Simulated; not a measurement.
# In2Li4Au2, r2SCAN: a self-consistent calculation at fixed positions

Program: an electronic-structure code (development build), plane waves with its own PAW datasets. The cell is disordered. It was generated, and needn't be a real material.

## Input

Lengths are in Å, energies in eV and positions fractional. Keys for the starting density, mixing and convergence are left out.

```yaml
crystal:
  lattice:
    - [4.862563, -0.003895, 0.803319]
    - [-0.001853, 5.327655, 0.118822]
    - [-0.166432, -0.02878, 5.530621]
  atoms:
    - { symbol: In, position: [0.549302, 0.260802, 0.810177] }
    - { symbol: In, position: [0.003934, 0.010495, 0.583345] }
    - { symbol: Li, position: [0.126346, 0.853021, 0.110891] }
    - { symbol: Li, position: [0.502159, 0.098401, 0.33844] }
    - { symbol: Au, position: [0.895054, 0.404703, 0.143154] }
    - { symbol: Au, position: [0.10944, 0.518343, 0.680941] }
    - { symbol: Li, position: [0.626337, 0.666508, 0.516317] }
    - { symbol: Li, position: [0.646544, 0.79749, 0.974105] }
kpoints:
  mp_grid: { grid: [4, 4, 4], shift: [0.5, 0.0, 0.5] }
magnetization:
  spin_polarized: false
scf:
  occupations: { method: fermi_dirac }
  lower_state_search: "off"
hamiltonian:
  pseudopotentials: { kind: paw }
  xc: r2scan
basis:
  ecutwfc: 500
```

## Result

- Free energy: -38372.8295 eV per cell, -4796.6037 eV per atom (its zero depends on the PAW datasets)
- Energy extrapolated to zero smearing: -38372.7909 eV per cell
- Valence electrons: 76
- k-points at the start of the run: 32
- Spin: not polarised

Electrons near each atom are the smooth valence density's integral over a sphere (radii in Å: In 1.40, Li 1.40, Au 1.40). The spheres may overlap, only waves up to 11 Å⁻¹ are summed, and the values aren't ionic charges.

| Atom | Electrons |
|---|---|
| In 1 | 11.57 |
| In 2 | 11.57 |
| Li 3 | 2.68 |
| Li 4 | 2.79 |
| Au 5 | 17.87 |
| Au 6 | 17.92 |
| Li 7 | 2.86 |
| Li 8 | 2.80 |

Long-wave Fourier components of the smooth valence density, as its integral over the cell times exp(-iG·r), in electrons:

| h k l | d, Å | Re | Im |
|---|---|---|---|
| 0 0 1 | 5.483 | -1.54 | 14.4 |
| 0 1 0 | 5.328 | -16.6 | -13.6 |
| 1 0 0 | 4.885 | 21.2 | 4.50 |
| 1 0 1 | 3.916 | 4.76 | 7.52 |
| 0 1 1 | 3.854 | -7.17 | -8.22 |
| 0 1 -1 | 3.789 | -8.15 | -4.48 |
| 1 1 0 | 3.601 | -3.72 | 3.07 |
| 1 -1 0 | 3.600 | -17.0 | -2.75 |
| 1 0 -1 | 3.428 | -16.0 | 10.5 |
| 1 1 1 | 3.174 | -25.9 | -5.27 |
| 1 -1 1 | 3.137 | -13.1 | -1.95 |
| 1 -1 -1 | 2.896 | -8.12 | -9.72 |
| 1 1 -1 | 2.869 | 17.1 | -7.72 |
| 0 0 2 | 2.741 | -8.13 | -19.9 |

This state isn't known to be the ground state.
